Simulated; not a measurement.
# V2O2, r2SCAN +U: a self-consistent calculation at fixed positions

Program: an electronic-structure code (development build), plane waves with its own PAW datasets. The cell is a known structure type with other elements put in, at an estimated volume. It was generated, and needn't be a real material.

## Input

Lengths are in Å, energies in eV and positions fractional. Keys for the starting density, mixing and convergence are left out.

```yaml
crystal:
  lattice:
    - [4.29223151, 2.14611575, 2.14611575]
    - [2.14611575, 4.29223151, 2.14611575]
    - [2.14611575, 2.14611575, 4.29223151]
  atoms:
    - { symbol: V, position: [0.0, 0.0, 0.0], spin: 2.0 }
    - { symbol: V, position: [0.5, 0.5, 0.5], spin: 2.0 }
    - { symbol: O, position: [0.25, 0.25, 0.25] }
    - { symbol: O, position: [0.75, 0.75, 0.75] }
kpoints:
  mp_grid: { grid: [7, 7, 7], shift: [0.0, 0.0, 0.0] }
magnetization:
  spin_polarized: true
scf:
  occupations: { method: fermi_dirac, width: 0.083 }
hamiltonian:
  pseudopotentials: { kind: paw }
  xc: r2scan
  hubbard:
    sites: [{ species: V, l: d, u_eff: 3.5 }]
    projectors: all-electron-ortho-atomic
basis:
  ecutwfc: 500
```

## Result

- Free energy: -6972.3511 eV per cell, -1743.0878 eV per atom (its zero depends on the PAW datasets)
- Energy extrapolated to zero smearing: -6972.3511 eV per cell
- Valence electrons: 38
- k-points at the start of the run: 172 (the crystal's symmetry wasn't imposed)
- Spin: collinear
- Total spin moment of the cell: about 0.0 μB

Electrons near each atom are the smooth valence density's integral over a sphere (radii in Å: V 1.40, O 0.95). The spheres may overlap, only waves up to 11 Å⁻¹ are summed, and the values aren't ionic charges. The spin moments are the program's own, from other spheres that don't overlap.

| Atom | Electrons | Spin moment, μB |
|---|---|---|
| V 1 | 12.41 | 2.27 |
| V 2 | 12.41 | -2.27 |
| O 3 | 5.85 | 0.00 |
| O 4 | 5.85 | 0.00 |

Long-wave Fourier components of the smooth valence density, as its integral over the cell times exp(-iG·r), in electrons:

| h k l | d, Å | Re | Im |
|---|---|---|---|
| 1 0 1 | 2.478 | 6.68 | 0.00 |
| 1 1 0 | 2.478 | 6.68 | 0.00 |
| 0 1 1 | 2.478 | 6.68 | 0.00 |
| 2 2 2 | 2.478 | 6.70 | 0.00 |
| 2 1 1 | 2.146 | 19.3 | 0.00 |
| 1 1 2 | 2.146 | 19.3 | 0.00 |
| 1 2 1 | 2.146 | 19.3 | 0.00 |
| 0 1 -1 | 1.518 | 11.5 | 0.00 |
| 1 0 -1 | 1.518 | 11.5 | 0.00 |
| 1 -1 0 | 1.518 | 11.5 | 0.00 |
| 2 3 3 | 1.518 | 11.5 | 0.00 |
| 3 2 3 | 1.518 | 11.5 | 0.00 |
| 3 3 2 | 1.518 | 11.5 | 0.00 |
| 0 0 2 | 1.294 | 3.04 | 0.00 |

This state isn't known to be the ground state.
